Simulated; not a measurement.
# Cs2Cr2Cl6, a composed functional +U: a self-consistent calculation at fixed positions

Program: an electronic-structure code (development build), plane waves with its own PAW datasets. The cell is a slab in vacuum. It was generated, and needn't be a real material.

## Input

Lengths are in Å, energies in eV and positions fractional. Keys for the starting density, mixing and convergence are left out.

```yaml
crystal:
  lattice:
    - [7.455819, 0.0, 0.0]
    - [-0.006128, 6.403362, 0.0]
    - [0.0, 0.0, 21.37783428]
  atoms:
    - { symbol: Cs, position: [0.751662, 0.737608, 0.6023919] }
    - { symbol: Cs, position: [0.751477, 0.245542, 0.3976081] }
    - { symbol: Cr, position: [0.263143, 0.991155, 0.5007934] }
    - { symbol: Cr, position: [0.248005, 0.487319, 0.50132261] }
    - { symbol: Cl, position: [0.016156, 0.280616, 0.54811437] }
    - { symbol: Cl, position: [0.253138, 0.78101, 0.59697797] }
    - { symbol: Cl, position: [0.491273, 0.274142, 0.5472858] }
    - { symbol: Cl, position: [0.486448, 0.781036, 0.45579946] }
    - { symbol: Cl, position: [0.24924, 0.280386, 0.40249609] }
    - { symbol: Cl, position: [0.017754, 0.776239, 0.45334074] }
kpoints:
  mp_grid: { grid: [3, 3, 1], shift: [0.0, 0.0, 0.0] }
magnetization:
  spin_polarized: false
scf:
  occupations: { method: fermi_dirac }
  lower_state_search: "off"
hamiltonian:
  pseudopotentials: { kind: paw }
  xc: { exchange: r2scan, correlation: pbesol }
  hubbard:
    projectors: all-electron-ortho-atomic
    sites: [{ species: Cr, l: d, u_eff: 2.27 }]
efield:
  axis: 3
  dipole_correction: true
  amplitude: 0.025
basis:
  ecutwfc: 500
```

## Result

- Free energy: -24694.1858 eV per cell, -2469.4186 eV per atom (its zero depends on the PAW datasets)
- Energy extrapolated to zero smearing: -24694.1858 eV per cell
- Valence electrons: 88
- k-points at the start of the run: 5
- Spin: not polarised

Electrons near each atom are the smooth valence density's integral over a sphere (radii in Å: Cs 1.40, Cr 1.40, Cl 1.28). The spheres may overlap, only waves up to 11 Å⁻¹ are summed, and the values aren't ionic charges.

| Atom | Electrons |
|---|---|
| Cs 1 | 6.67 |
| Cs 2 | 6.67 |
| Cr 3 | 12.86 |
| Cr 4 | 12.81 |
| Cl 5 | 6.27 |
| Cl 6 | 6.25 |
| Cl 7 | 6.26 |
| Cl 8 | 6.28 |
| Cl 9 | 6.24 |
| Cl 10 | 6.25 |

Eigenvalues of the Hubbard occupation matrices (for one spin):

- Cr 3 3d: 0.07 0.13 0.14 0.99 0.99
- Cr 4 3d: 0.05 0.14 0.14 0.98 0.99

Long-wave Fourier components of the smooth valence density, as its integral over the cell times exp(-iG·r), in electrons:

| h k l | d, Å | Re | Im |
|---|---|---|---|
| 0 0 1 | 21.378 | -79.7 | 0.34 |
| 0 0 2 | 10.689 | 58.4 | -0.64 |
| 1 0 0 | 7.456 | -0.88 | -26.5 |
| 0 0 3 | 7.126 | -33.3 | 0.86 |
| 1 0 1 | 7.040 | 0.99 | 26.4 |
| 1 0 -1 | 7.040 | 0.83 | 26.8 |
| 0 1 0 | 6.403 | -0.17 | -0.35 |
| 0 1 1 | 6.134 | -7.64 | -0.06 |
| 0 1 -1 | 6.134 | 7.83 | 0.62 |
| 1 0 2 | 6.115 | -1.19 | -26.3 |
| 1 0 -2 | 6.115 | -0.83 | -26.9 |
| 0 1 2 | 5.493 | 9.91 | 0.76 |
| 0 1 -2 | 5.493 | -9.73 | -0.96 |
| 0 0 4 | 5.345 | 13.6 | -0.95 |

A later search on this cell and these settings reached a state 2.7 meV per atom lower, so the state above isn't the ground state.
